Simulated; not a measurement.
# In2Li2Si2Sc2Rh6B2, PBE: a self-consistent calculation at fixed positions

Program: an electronic-structure code (development build), plane waves with its own PAW datasets. The cell is a stack of two films. It was generated, and needn't be a real material.

## Input

Lengths are in Å, energies in eV and positions fractional. Keys for the starting density, mixing and convergence are left out.

```yaml
crystal:
  lattice:
    - [4.417124, -0.014154, 0.043602]
    - [1.177409, -4.107265, 0.033425]
    - [0.16721, -0.090503, 16.94922]
  atoms:
    - { symbol: In, position: [0.37173, 0.699473, 0.059686] }
    - { symbol: In, position: [0.680982, 0.035941, 0.286884] }
    - { symbol: Li, position: [0.035523, 0.367281, 0.173515] }
    - { symbol: Li, position: [0.350863, 0.710001, 0.406141] }
    - { symbol: Si, position: [0.710685, 0.027202, 0.117696] }
    - { symbol: Si, position: [0.997995, 0.369316, 0.347101] }
    - { symbol: Sc, position: [0.365862, 0.620349, 0.67069] }
    - { symbol: Sc, position: [0.385552, 0.648059, 0.91006] }
    - { symbol: Rh, position: [0.897325, 0.107653, 0.665677] }
    - { symbol: Rh, position: [0.877867, 0.12053, 0.898664] }
    - { symbol: Rh, position: [0.895307, 0.634292, 0.544755] }
    - { symbol: Rh, position: [0.880775, 0.619845, 0.787642] }
    - { symbol: Rh, position: [0.366359, 0.120496, 0.549475] }
    - { symbol: Rh, position: [0.394492, 0.116516, 0.786545] }
    - { symbol: B, position: [0.893079, 0.10721, 0.548435] }
    - { symbol: B, position: [0.898358, 0.118668, 0.790685] }
kpoints:
  mp_grid: { grid: [4, 5, 1], shift: [0.5, 0.5, 0.0] }
magnetization:
  spin_polarized: false
scf:
  occupations: { method: fermi_dirac }
  lower_state_search: "off"
hamiltonian:
  pseudopotentials: { kind: paw }
  xc: pbe
basis:
  ecutwfc: 420
```

## Result

- Free energy: -55877.4944 eV per cell, -3492.3434 eV per atom (its zero depends on the PAW datasets)
- Energy extrapolated to zero smearing: -55877.2978 eV per cell
- Valence electrons: 170
- k-points at the start of the run: 10
- Spin: not polarised

Electrons near each atom are the smooth valence density's integral over a sphere (radii in Å: In 1.40, Li 1.40, Si 1.40, Sc 1.40, Rh 1.40, B 1.15). The spheres may overlap, only waves up to 11 Å⁻¹ are summed, and the values aren't ionic charges.

| Atom | Electrons |
|---|---|
| In 1 | 11.56 |
| In 2 | 11.45 |
| Li 3 | 2.60 |
| Li 4 | 2.50 |
| Si 5 | 3.07 |
| Si 6 | 3.02 |
| Sc 7 | 9.58 |
| Sc 8 | 9.61 |
| Rh 9 | 16.51 |
| Rh 10 | 16.47 |
| Rh 11 | 16.31 |
| Rh 12 | 16.46 |
| Rh 13 | 16.27 |
| Rh 14 | 16.40 |
| B 15 | 3.13 |
| B 16 | 3.57 |

Long-wave Fourier components of the smooth valence density, as its integral over the cell times exp(-iG·r), in electrons:

| h k l | d, Å | Re | Im |
|---|---|---|---|
| 0 0 1 | 16.946 | -8.92 | 58.6 |
| 0 0 2 | 8.473 | -9.81 | -4.42 |
| 0 0 3 | 5.649 | -12.3 | 16.4 |
| 1 0 0 | 4.242 | 4.82 | 9.19 |
| 0 0 4 | 4.237 | 1.70 | -32.9 |
| 1 0 1 | 4.130 | -7.72 | 9.30 |
| 0 1 0 | 4.103 | 18.3 | -1.55 |
| 1 0 -1 | 4.099 | -7.66 | -15.0 |
| 0 1 1 | 3.998 | 1.94 | 9.55 |
| 0 1 -1 | 3.978 | -8.65 | 3.51 |
| 1 0 2 | 3.818 | -12.2 | -14.2 |
| 1 0 -2 | 3.769 | 5.67 | -14.5 |
| 0 1 2 | 3.708 | -5.00 | 15.3 |
| 0 1 -2 | 3.678 | -14.0 | 8.72 |

This state isn't known to be the ground state.
